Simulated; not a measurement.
# PBO4, r2SCAN: a self-consistent calculation at fixed positions

Program: an electronic-structure code (development build), plane waves with its own PAW datasets. The cell is a known structure type with other elements put in, at an estimated volume, with no exact symmetry. It was generated, and needn't be a real material.

## Input

Lengths are in Å, energies in eV and positions fractional. Keys for the starting density, mixing and convergence are left out.

```yaml
crystal:
  lattice:
    - [0.00969467, 4.42383449, -0.00071887]
    - [4.39926807, 0.00969467, -0.01953232]
    - [2.21945129, 2.21731481, -3.35320067]
  atoms:
    - { symbol: P, position: [0.99047, 0.990754, 0.999419] }
    - { symbol: B, position: [0.742954, 0.255825, 0.48673] }
    - { symbol: O, position: [0.399202, 0.259633, 0.750249] }
    - { symbol: O, position: [0.725852, 0.13135, 0.265971] }
    - { symbol: O, position: [0.866899, 0.990854, 0.74937] }
    - { symbol: O, position: [0.000938, 0.6105, 0.261994] }
kpoints:
  mp_grid: { grid: [5, 5, 5], shift: [0.5, 0.0, 0.5] }
magnetization:
  spin_polarized: false
scf:
  occupations: { method: fermi_dirac }
  lower_state_search: "off"
hamiltonian:
  pseudopotentials: { kind: paw }
  xc: r2scan
basis:
  ecutwfc: 500
```

## Result

- Free energy: -3194.1121 eV per cell, -532.3520 eV per atom (its zero depends on the PAW datasets)
- Energy extrapolated to zero smearing: -3194.1121 eV per cell
- Valence electrons: 32
- k-points at the start of the run: 63
- Spin: not polarised

Electrons near each atom are the smooth valence density's integral over a sphere (radii in Å: P 1.39, B 1.15, O 0.95). The spheres may overlap, only waves up to 11 Å⁻¹ are summed, and the values aren't ionic charges.

| Atom | Electrons |
|---|---|
| P 1 | 9.14 |
| B 2 | 5.24 |
| O 3 | 6.01 |
| O 4 | 6.04 |
| O 5 | 6.06 |
| O 6 | 6.08 |

Long-wave Fourier components of the smooth valence density, as its integral over the cell times exp(-iG·r), in electrons:

| h k l | d, Å | Re | Im |
|---|---|---|---|
| 0 1 1 | 3.690 | 6.17 | 6.81 |
| 1 0 1 | 3.690 | 6.08 | -6.69 |
| 1 0 0 | 3.689 | 5.55 | 7.19 |
| 0 1 0 | 3.660 | 6.22 | -6.44 |
| 0 0 1 | 3.343 | -0.29 | -0.05 |
| 1 1 1 | 3.126 | -0.53 | 0.56 |
| 1 -1 0 | 3.112 | -0.71 | -0.79 |
| 1 1 2 | 2.291 | 0.55 | -10.7 |
| 1 -1 -1 | 2.285 | 1.83 | -10.8 |
| 1 1 0 | 2.276 | 1.06 | 11.1 |
| 1 -1 1 | 2.271 | 1.67 | 10.7 |
| 2 0 1 | 2.212 | -6.60 | 0.85 |
| 0 2 1 | 2.200 | -6.52 | 0.37 |
| 0 1 2 | 1.995 | -2.08 | 2.88 |

This state isn't known to be the ground state.
